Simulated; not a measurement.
# Si4As2C2S2Hf2, r2SCAN: a self-consistent calculation at fixed positions

Program: an electronic-structure code (development build), plane waves with its own PAW datasets. The cell is a stack of two films. It was generated, and needn't be a real material.

## Input

Lengths are in Å, energies in eV and positions fractional. Keys for the starting density, mixing and convergence are left out.

```yaml
crystal:
  lattice:
    - [3.311062, -0.065806, -0.094341]
    - [-0.148695, 7.815224, -0.0009]
    - [-0.214086, -0.000904, 7.42615]
  atoms:
    - { symbol: Si, position: [0.722531, 0.403232, 0.306084] }
    - { symbol: Si, position: [0.250303, 0.415439, 0.063856] }
    - { symbol: As, position: [0.797582, 0.981913, 0.129582] }
    - { symbol: As, position: [0.337369, 0.764152, 0.288767] }
    - { symbol: C, position: [0.84816, 0.643578, 0.1417] }
    - { symbol: C, position: [0.200551, 0.092881, 0.301858] }
    - { symbol: Si, position: [0.534658, 0.015023, 0.843794] }
    - { symbol: Si, position: [0.007524, 0.989999, 0.61084] }
    - { symbol: S, position: [0.085648, 0.642667, 0.80481] }
    - { symbol: S, position: [0.626188, 0.389824, 0.593182] }
    - { symbol: Hf, position: [0.070335, 0.25957, 0.82995] }
    - { symbol: Hf, position: [0.603185, 0.75048, 0.600597] }
kpoints:
  mp_grid: { grid: [5, 3, 3], shift: [0.0, 0.0, 0.0] }
magnetization:
  spin_polarized: false
scf:
  occupations: { method: fermi_dirac }
  lower_state_search: "off"
hamiltonian:
  pseudopotentials: { kind: paw }
  xc: r2scan
basis:
  ecutwfc: 500
```

## Result

- Free energy: -46055.4975 eV per cell, -3837.9581 eV per atom (its zero depends on the PAW datasets)
- Energy extrapolated to zero smearing: -46055.4240 eV per cell
- Valence electrons: 118
- k-points at the start of the run: 23
- Spin: not polarised

Electrons near each atom are the smooth valence density's integral over a sphere (radii in Å: Si 1.40, As 1.40, C 1.06, S 1.32, Hf 1.40). The spheres may overlap, only waves up to 11 Å⁻¹ are summed, and the values aren't ionic charges.

| Atom | Electrons |
|---|---|
| Si 1 | 3.39 |
| Si 2 | 3.77 |
| As 3 | 14.32 |
| As 4 | 14.33 |
| C 5 | 3.47 |
| C 6 | 3.34 |
| Si 7 | 3.90 |
| Si 8 | 3.80 |
| S 9 | 5.52 |
| S 10 | 5.54 |
| Hf 11 | 24.53 |
| Hf 12 | 24.58 |

Long-wave Fourier components of the smooth valence density, as its integral over the cell times exp(-iG·r), in electrons:

| h k l | d, Å | Re | Im |
|---|---|---|---|
| 0 1 0 | 7.811 | 8.23 | 13.4 |
| 0 0 1 | 7.417 | -1.93 | 13.9 |
| 0 1 -1 | 5.384 | -11.0 | -15.8 |
| 0 1 1 | 5.373 | 22.2 | -36.6 |
| 0 2 0 | 3.905 | -34.8 | 5.02 |
| 0 0 2 | 3.708 | -19.8 | -10.4 |
| 0 2 -1 | 3.458 | 14.2 | 22.5 |
| 0 2 1 | 3.453 | 15.3 | -26.3 |
| 0 1 -2 | 3.353 | -31.4 | 11.6 |
| 0 1 2 | 3.348 | 27.5 | -2.93 |
| 1 0 0 | 3.305 | 1.95 | 4.81 |
| 1 -1 0 | 3.087 | 12.6 | 37.2 |
| 1 0 -1 | 3.085 | 25.1 | -13.1 |
| 1 1 0 | 3.002 | -9.66 | -24.7 |

This state isn't known to be the ground state.
